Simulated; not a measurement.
# Ru2F6, r2SCAN: a self-consistent calculation at fixed positions

Program: an electronic-structure code (development build), plane waves with its own PAW datasets. The cell is a known structure type with other elements put in, then strained and with its atoms displaced. It was generated, and needn't be a real material.

## Input

Lengths are in Å, energies in eV and positions fractional. Keys for the starting density, mixing and convergence are left out.

```yaml
crystal:
  lattice:
    - [-0.004015, -2.82446, 4.153266]
    - [2.294462, -1.654364, -4.155055]
    - [3.236172, 1.653771, 4.149321]
  atoms:
    - { symbol: Ru, position: [0.955072, 0.949764, 0.022087] }
    - { symbol: Ru, position: [0.481466, 0.496505, 0.468154] }
    - { symbol: F, position: [0.455266, 0.957005, 0.777419] }
    - { symbol: F, position: [0.072615, 0.252314, 0.753595] }
    - { symbol: F, position: [0.773262, 0.592282, 0.741533] }
    - { symbol: F, position: [0.595634, 0.070932, 0.214579] }
    - { symbol: F, position: [0.922386, 0.73747, 0.277551] }
    - { symbol: F, position: [0.251412, 0.433645, 0.217515] }
kpoints:
  mp_grid: { grid: [4, 4, 4], shift: [0.5, 0.5, 0.0] }
magnetization:
  spin_polarized: false
scf:
  occupations: { method: fermi_dirac }
  lower_state_search: "off"
hamiltonian:
  pseudopotentials: { kind: paw }
  xc: r2scan
basis:
  ecutwfc: 500
```

## Result

- Free energy: -16634.5390 eV per cell, -2079.3174 eV per atom (its zero depends on the PAW datasets)
- Energy extrapolated to zero smearing: -16634.3855 eV per cell
- Valence electrons: 74
- k-points at the start of the run: 32
- Spin: not polarised

Electrons near each atom are the smooth valence density's integral over a sphere (radii in Å: Ru 1.40, F 0.96). The spheres may overlap, only waves up to 11 Å⁻¹ are summed, and the values aren't ionic charges.

| Atom | Electrons |
|---|---|
| Ru 1 | 15.10 |
| Ru 2 | 14.80 |
| F 3 | 6.64 |
| F 4 | 6.66 |
| F 5 | 6.72 |
| F 6 | 6.75 |
| F 7 | 6.72 |
| F 8 | 6.69 |

Long-wave Fourier components of the smooth valence density, as its integral over the cell times exp(-iG·r), in electrons:

| h k l | d, Å | Re | Im |
|---|---|---|---|
| 0 0 1 | 4.701 | 2.61 | -3.80 |
| 0 1 0 | 4.165 | -0.45 | 3.20 |
| 1 0 0 | 4.161 | 0.38 | 3.75 |
| 1 -1 1 | 4.153 | -1.14 | -2.53 |
| 1 -1 0 | 3.707 | 19.9 | 1.52 |
| 0 1 -1 | 3.703 | 19.9 | -0.42 |
| 1 0 1 | 3.702 | 17.0 | 3.66 |
| 0 1 1 | 2.743 | 20.1 | 2.64 |
| 1 0 -1 | 2.741 | 15.3 | 1.24 |
| 1 -1 2 | 2.735 | 20.3 | 1.09 |
| 1 1 0 | 2.515 | -2.12 | 7.85 |
| 1 -2 1 | 2.513 | 1.17 | -2.70 |
| 2 -1 1 | 2.511 | 2.88 | 5.23 |
| 1 -1 -1 | 2.370 | -2.54 | 3.51 |

This state isn't known to be the ground state.
